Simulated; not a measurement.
# Fe2Cl2O6, RPBE: a self-consistent calculation at fixed positions

Program: an electronic-structure code (development build), plane waves with its own PAW datasets. The cell is a known structure type with other elements put in, at an estimated volume. It was generated, and needn't be a real material.

## Input

Lengths are in Å, energies in eV and positions fractional. Keys for the starting density, mixing and convergence are left out.

```yaml
crystal:
  lattice:
    - [5.55698714, 0.0, 0.0]
    - [-2.77849307, 4.81249359, 0.0]
    - [0.0, -3.20832603, 5.12460859]
  atoms:
    - { symbol: Fe, position: [0.35689, 0.71378, 0.07067] }
    - { symbol: Fe, position: [0.64311, 0.28622, 0.92933] }
    - { symbol: Cl, position: [0.14722, 0.29444, 0.44166] }
    - { symbol: Cl, position: [0.85278, 0.70556, 0.55834] }
    - { symbol: O, position: [0.56415, 0.51491, 0.73488] }
    - { symbol: O, position: [0.21997, 0.78412, 0.73488] }
    - { symbol: O, position: [0.95076, 0.17073, 0.73488] }
    - { symbol: O, position: [0.43585, 0.48509, 0.26512] }
    - { symbol: O, position: [0.78003, 0.21588, 0.26512] }
    - { symbol: O, position: [0.04924, 0.82927, 0.26512] }
kpoints:
  mp_grid: { grid: [4, 5, 4], shift: [0.0, 0.0, 0.0] }
magnetization:
  spin_polarized: false
scf:
  occupations: { method: fermi_dirac }
  lower_state_search: "off"
hamiltonian:
  pseudopotentials: { kind: paw }
  xc: rpbe
basis:
  ecutwfc: 420
```

## Result

- Free energy: -14529.1321 eV per cell, -1452.9132 eV per atom (its zero depends on the PAW datasets)
- Energy extrapolated to zero smearing: -14528.8821 eV per cell
- Valence electrons: 82
- k-points at the start of the run: 42
- Spin: not polarised

Electrons near each atom are the smooth valence density's integral over a sphere (radii in Å: Fe 1.40, Cl 1.28, O 0.95). The spheres may overlap, only waves up to 11 Å⁻¹ are summed, and the values aren't ionic charges.

| Atom | Electrons |
|---|---|
| Fe 1 | 14.88 |
| Fe 2 | 14.88 |
| Cl 3 | 6.00 |
| Cl 4 | 6.00 |
| O 5 | 5.38 |
| O 6 | 5.38 |
| O 7 | 5.38 |
| O 8 | 5.38 |
| O 9 | 5.38 |
| O 10 | 5.38 |

Long-wave Fourier components of the smooth valence density, as its integral over the cell times exp(-iG·r), in electrons:

| h k l | d, Å | Re | Im |
|---|---|---|---|
| 0 0 1 | 5.125 | 12.1 | 0.00 |
| 0 1 -1 | 4.593 | -8.47 | 0.00 |
| 1 0 0 | 4.593 | -8.47 | 0.00 |
| 1 -1 0 | 4.593 | -8.47 | 0.00 |
| 1 -1 1 | 4.079 | -11.4 | 0.00 |
| 1 0 -1 | 4.079 | -11.4 | 0.00 |
| 0 1 0 | 4.079 | -11.4 | 0.00 |
| 0 1 -2 | 3.003 | -23.4 | 0.00 |
| 1 0 1 | 3.003 | -23.4 | 0.00 |
| 1 -1 -1 | 3.003 | -23.4 | 0.00 |
| 2 -1 0 | 2.779 | 15.6 | 0.00 |
| 1 1 -1 | 2.779 | 15.6 | 0.00 |
| 1 -2 1 | 2.779 | 15.6 | 0.00 |
| 1 0 -2 | 2.591 | 2.83 | 0.00 |

This state isn't known to be the ground state.
